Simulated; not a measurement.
# Zn2P2Yb, PBE: a self-consistent calculation at fixed positions

Program: an electronic-structure code (development build), plane waves with its own PAW datasets. The cell is strained, with displaced atoms. It was generated, and needn't be a real material.

## Input

Lengths are in Å, energies in eV and positions fractional. Keys for the starting density, mixing and convergence are left out.

```yaml
crystal:
  lattice:
    - [2.002867, 3.415588, -0.027354]
    - [-2.121647, 3.484166, -0.059477]
    - [0.05369, -0.08379, 6.667251]
  atoms:
    - { symbol: Zn, position: [0.350171, 0.340575, 0.632105] }
    - { symbol: Zn, position: [0.648272, 0.663167, 0.378358] }
    - { symbol: P, position: [0.336382, 0.337667, 0.257114] }
    - { symbol: P, position: [0.671844, 0.672738, 0.727909] }
    - { symbol: Yb, position: [0.975723, 0.038269, 0.008344] }
kpoints:
  mp_grid: { grid: [5, 5, 3], shift: [0.5, 0.0, 0.0] }
magnetization:
  spin_polarized: false
scf:
  occupations: { method: fermi_dirac }
  lower_state_search: "off"
hamiltonian:
  pseudopotentials: { kind: paw }
  xc: pbe
basis:
  ecutwfc: 420
```

## Result

- Free energy: -21947.8259 eV per cell, -4389.5652 eV per atom (its zero depends on the PAW datasets)
- Energy extrapolated to zero smearing: -21947.7943 eV per cell
- Valence electrons: 58
- k-points at the start of the run: 38
- Spin: not polarised

Electrons near each atom are the smooth valence density's integral over a sphere (radii in Å: Zn 1.40, P 1.39, Yb 1.40). The spheres may overlap, only waves up to 11 Å⁻¹ are summed, and the values aren't ionic charges.

| Atom | Electrons |
|---|---|
| Zn 1 | 11.43 |
| Zn 2 | 11.46 |
| P 3 | 4.71 |
| P 4 | 4.72 |
| Yb 5 | 22.05 |

Long-wave Fourier components of the smooth valence density, as its integral over the cell times exp(-iG·r), in electrons:

| h k l | d, Å | Re | Im |
|---|---|---|---|
| 0 0 1 | 6.665 | 5.69 | -0.69 |
| 0 1 0 | 3.592 | 5.32 | -4.13 |
| 1 0 0 | 3.487 | 4.46 | 2.73 |
| 1 1 0 | 3.448 | 8.56 | -1.36 |
| 0 0 2 | 3.333 | 12.5 | -2.24 |
| 0 1 -1 | 3.197 | 16.4 | -3.60 |
| 0 1 1 | 3.128 | 29.6 | -5.70 |
| 1 1 -1 | 3.094 | 29.4 | 0.16 |
| 1 0 1 | 3.090 | 30.4 | 1.13 |
| 1 0 -1 | 3.089 | 17.1 | 3.04 |
| 1 1 1 | 3.032 | 12.8 | -2.07 |
| 0 1 -2 | 2.475 | 27.9 | -1.33 |
| 1 1 -2 | 2.426 | 1.95 | -0.77 |
| 0 1 2 | 2.412 | 2.31 | -3.76 |

This state isn't known to be the ground state.
